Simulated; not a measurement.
# Rh3BGd, PBE: a self-consistent calculation at fixed positions

Program: an electronic-structure code (development build), plane waves with its own PAW datasets. The cell is strained, with displaced atoms. It was generated, and needn't be a real material.

## Input

Lengths are in Å, energies in eV and positions fractional. Keys for the starting density, mixing and convergence are left out.

```yaml
crystal:
  lattice:
    - [4.209476, 0.004404, -0.008768]
    - [0.004404, 4.129984, 0.02508]
    - [-0.008768, 0.02508, 4.143209]
  atoms:
    - { symbol: Rh, position: [0.013816, 0.526126, 0.488048], spin: 1.0 }
    - { symbol: Rh, position: [0.497897, 0.011195, 0.484519], spin: -1.0 }
    - { symbol: Rh, position: [0.497649, 0.506098, 0.014266], spin: 1.0 }
    - { symbol: B, position: [0.507883, 0.511645, 0.514278], spin: 0.0 }
    - { symbol: Gd, position: [0.995652, 0.009614, 0.012288], spin: -7.0 }
kpoints:
  mp_grid: { grid: [4, 4, 4], shift: [0.0, 0.5, 0.5] }
magnetization:
  spin_polarized: true
scf:
  occupations: { method: fermi_dirac }
hamiltonian:
  pseudopotentials: { kind: paw }
  xc: pbe
basis:
  ecutwfc: 420
```

## Result

- Free energy: -28700.4172 eV per cell, -5740.0834 eV per atom (its zero depends on the PAW datasets)
- Energy extrapolated to zero smearing: -28700.3609 eV per cell
- Valence electrons: 72
- k-points at the start of the run: 32
- Spin: collinear
- Total spin moment of the cell: about -7.0 μB

Electrons near each atom are the smooth valence density's integral over a sphere (radii in Å: Rh 1.40, B 1.15, Gd 1.40). The spheres may overlap, only waves up to 11 Å⁻¹ are summed, and the values aren't ionic charges. The spin moments are the program's own, from other spheres that don't overlap.

| Atom | Electrons | Spin moment, μB |
|---|---|---|
| Rh 1 | 16.51 | 0.02 |
| Rh 2 | 16.55 | 0.02 |
| Rh 3 | 16.55 | 0.02 |
| B 4 | 3.48 | 0.00 |
| Gd 5 | 15.92 | -6.92 |

Long-wave Fourier components of the smooth valence density, as its integral over the cell times exp(-iG·r), in electrons:

| h k l | d, Å | Re | Im |
|---|---|---|---|
| 1 0 0 | 4.209 | -2.13 | -1.07 |
| 0 0 1 | 4.143 | -2.04 | -4.31 |
| 0 1 0 | 4.130 | -1.91 | 1.09 |
| 1 0 -1 | 2.959 | 1.11 | 0.86 |
| 1 1 0 | 2.951 | 1.33 | 2.49 |
| 1 0 1 | 2.946 | 0.93 | 1.37 |
| 1 -1 0 | 2.945 | 1.01 | -0.21 |
| 0 1 1 | 2.943 | 0.94 | -1.50 |
| 0 1 -1 | 2.907 | 0.84 | -1.07 |
| 1 -1 -1 | 2.413 | 33.0 | 2.38 |
| 1 1 1 | 2.410 | 32.9 | -2.86 |
| 1 1 -1 | 2.397 | 32.4 | -3.09 |
| 1 -1 1 | 2.387 | 32.5 | 2.64 |
| 2 0 0 | 2.105 | 29.0 | -0.54 |

This state isn't known to be the ground state.
